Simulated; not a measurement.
# Cs2Pb4Br6, PBE: a self-consistent calculation at fixed positions

Program: an electronic-structure code (development build), plane waves with its own PAW datasets. The cell is a known structure type with other elements put in, at an estimated volume. It was generated, and needn't be a real material.

## Input

Lengths are in Å, energies in eV and positions fractional. Keys for the starting density, mixing and convergence are left out.

```yaml
crystal:
  lattice:
    - [5.19298, 6.498988, 0.0]
    - [5.19298, -6.498988, 0.0]
    - [0.0, 0.0, -6.117364]
  atoms:
    - { symbol: Cs, position: [0.6846, 0.3154, 0.75] }
    - { symbol: Cs, position: [0.3154, 0.6846, 0.25] }
    - { symbol: Pb, position: [0.8358, 0.8358, 0.0] }
    - { symbol: Pb, position: [0.1642, 0.1642, 0.5] }
    - { symbol: Pb, position: [0.1642, 0.1642, 0.0] }
    - { symbol: Pb, position: [0.8358, 0.8358, 0.5] }
    - { symbol: Br, position: [0.1133, 0.8867, 0.75] }
    - { symbol: Br, position: [0.8867, 0.1133, 0.25] }
    - { symbol: Br, position: [0.5992, 0.831, 0.75] }
    - { symbol: Br, position: [0.4008, 0.169, 0.25] }
    - { symbol: Br, position: [0.831, 0.5992, 0.25] }
    - { symbol: Br, position: [0.169, 0.4008, 0.75] }
kpoints:
  mp_grid: { grid: [3, 3, 3], shift: [0.5, 0.5, 0.5] }
magnetization:
  spin_polarized: false
scf:
  occupations: { method: fermi_dirac }
  lower_state_search: "off"
hamiltonian:
  pseudopotentials: { kind: paw }
  xc: pbe
basis:
  ecutwfc: 420
```

## Result

- Free energy: -75661.5622 eV per cell, -6305.1302 eV per atom (its zero depends on the PAW datasets)
- Energy extrapolated to zero smearing: -75661.4533 eV per cell
- Valence electrons: 116
- k-points at the start of the run: 8
- Spin: not polarised

Electrons near each atom are the smooth valence density's integral over a sphere (radii in Å: Cs 1.40, Pb 1.40, Br 1.40). The spheres may overlap, only waves up to 11 Å⁻¹ are summed, and the values aren't ionic charges.

| Atom | Electrons |
|---|---|
| Cs 1 | 6.68 |
| Cs 2 | 6.68 |
| Pb 3 | 12.34 |
| Pb 4 | 12.34 |
| Pb 5 | 12.34 |
| Pb 6 | 12.34 |
| Br 7 | 6.29 |
| Br 8 | 6.29 |
| Br 9 | 6.33 |
| Br 10 | 6.33 |
| Br 11 | 6.33 |
| Br 12 | 6.33 |

Long-wave Fourier components of the smooth valence density, as its integral over the cell times exp(-iG·r), in electrons:

| h k l | d, Å | Re | Im |
|---|---|---|---|
| 0 1 0 | 8.114 | 25.4 | 0.00 |
| 1 0 0 | 8.114 | 25.4 | 0.00 |
| 1 -1 0 | 6.499 | 42.7 | 0.00 |
| 1 1 0 | 5.193 | -17.5 | 0.00 |
| 0 1 1 | 4.885 | 0.74 | 0.00 |
| 0 1 -1 | 4.885 | -0.74 | 0.00 |
| 1 0 1 | 4.885 | -0.74 | 0.00 |
| 1 0 -1 | 4.885 | 0.74 | 0.00 |
| 1 -1 1 | 4.454 | -1.75 | 0.00 |
| 1 -1 -1 | 4.454 | 1.75 | 0.00 |
| 0 2 0 | 4.057 | -25.1 | 0.00 |
| 2 0 0 | 4.057 | -25.1 | 0.00 |
| 1 -2 0 | 3.999 | 26.0 | 0.00 |
| 2 -1 0 | 3.999 | 26.0 | 0.00 |

This state isn't known to be the ground state.
